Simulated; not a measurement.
# O7H4P2Cs2, r2SCAN: a self-consistent calculation at fixed positions

Program: an electronic-structure code (development build), plane waves with its own PAW datasets. The cell is a crystal's, with a point defect. It was generated, and needn't be a real material.

## Input

Lengths are in Å, energies in eV and positions fractional. Keys for the starting density, mixing and convergence are left out.

```yaml
crystal:
  lattice:
    - [8.046094, -0.031861, -0.124241]
    - [-0.025704, 6.540713, -0.01872]
    - [-1.584361, -0.007648, 4.728364]
  atoms:
    - { symbol: O, position: [0.32543, 0.751041, 0.852563] }
    - { symbol: O, position: [0.68268, 0.253052, 0.161147] }
    - { symbol: H, position: [0.353173, 0.748526, 0.206646] }
    - { symbol: H, position: [0.658171, 0.255565, 0.812515] }
    - { symbol: P, position: [0.237036, 0.746955, 0.52601] }
    - { symbol: P, position: [0.761843, 0.248231, 0.463866] }
    - { symbol: O, position: [0.394645, 0.759121, 0.395494] }
    - { symbol: O, position: [0.615462, 0.250371, 0.623675] }
    - { symbol: H, position: [0.000801, 0.497422, 0.496711] }
    - { symbol: H, position: [0.998876, 0.994481, 0.491391] }
    - { symbol: O, position: [0.875251, 0.055204, 0.583349] }
    - { symbol: O, position: [0.880849, 0.447447, 0.590887] }
    - { symbol: O, position: [0.127247, 0.943805, 0.422757] }
    - { symbol: Cs, position: [0.263238, 0.252567, 0.037812] }
    - { symbol: Cs, position: [0.731483, 0.764932, 0.958592] }
kpoints:
  mp_grid: { grid: [3, 3, 4], shift: [0.0, 0.5, 0.0] }
magnetization:
  spin_polarized: false
scf:
  occupations: { method: gaussian, width: 0.0945 }
  lower_state_search: "off"
hamiltonian:
  pseudopotentials: { kind: paw }
  xc: r2scan
basis:
  ecutwfc: 500
```

## Result

- Free energy: -16940.6302 eV per cell, -1129.3753 eV per atom (its zero depends on the PAW datasets)
- Energy extrapolated to zero smearing: -16940.6302 eV per cell
- Valence electrons: 74
- k-points at the start of the run: 19
- Spin: not polarised

Electrons near each atom are the smooth valence density's integral over a sphere (radii in Å: O 0.95, H 0.66, P 1.39, Cs 1.40). The spheres may overlap, only waves up to 11 Å⁻¹ are summed, and the values aren't ionic charges.

| Atom | Electrons |
|---|---|
| O 1 | 5.87 |
| O 2 | 6.01 |
| H 3 | 1.28 |
| H 4 | 1.28 |
| P 5 | 7.90 |
| P 6 | 9.48 |
| O 7 | 6.09 |
| O 8 | 6.08 |
| H 9 | 0.57 |
| H 10 | 0.70 |
| O 11 | 5.92 |
| O 12 | 5.85 |
| O 13 | 5.93 |
| Cs 14 | 6.67 |
| Cs 15 | 6.68 |

Long-wave Fourier components of the smooth valence density, as its integral over the cell times exp(-iG·r), in electrons:

| h k l | d, Å | Re | Im |
|---|---|---|---|
| 1 0 0 | 7.590 | -1.60 | 4.12 |
| 0 1 0 | 6.540 | 6.00 | -1.61 |
| 1 -1 0 | 4.978 | -13.7 | -1.16 |
| 1 1 0 | 4.932 | 20.0 | -4.98 |
| 1 0 -1 | 4.770 | -4.89 | -4.88 |
| 0 0 1 | 4.703 | -12.3 | 3.20 |
| 1 1 -1 | 3.854 | -16.6 | 5.29 |
| 1 -1 -1 | 3.854 | 14.7 | 4.47 |
| 0 1 -1 | 3.829 | -2.99 | 3.43 |
| 0 1 1 | 3.808 | -5.21 | -1.37 |
| 2 0 0 | 3.795 | -16.6 | 4.81 |
| 2 0 -1 | 3.594 | -3.95 | -4.39 |
| 1 0 1 | 3.510 | -12.3 | -0.97 |
| 2 -1 0 | 3.296 | 10.5 | -4.91 |

This state isn't known to be the ground state.
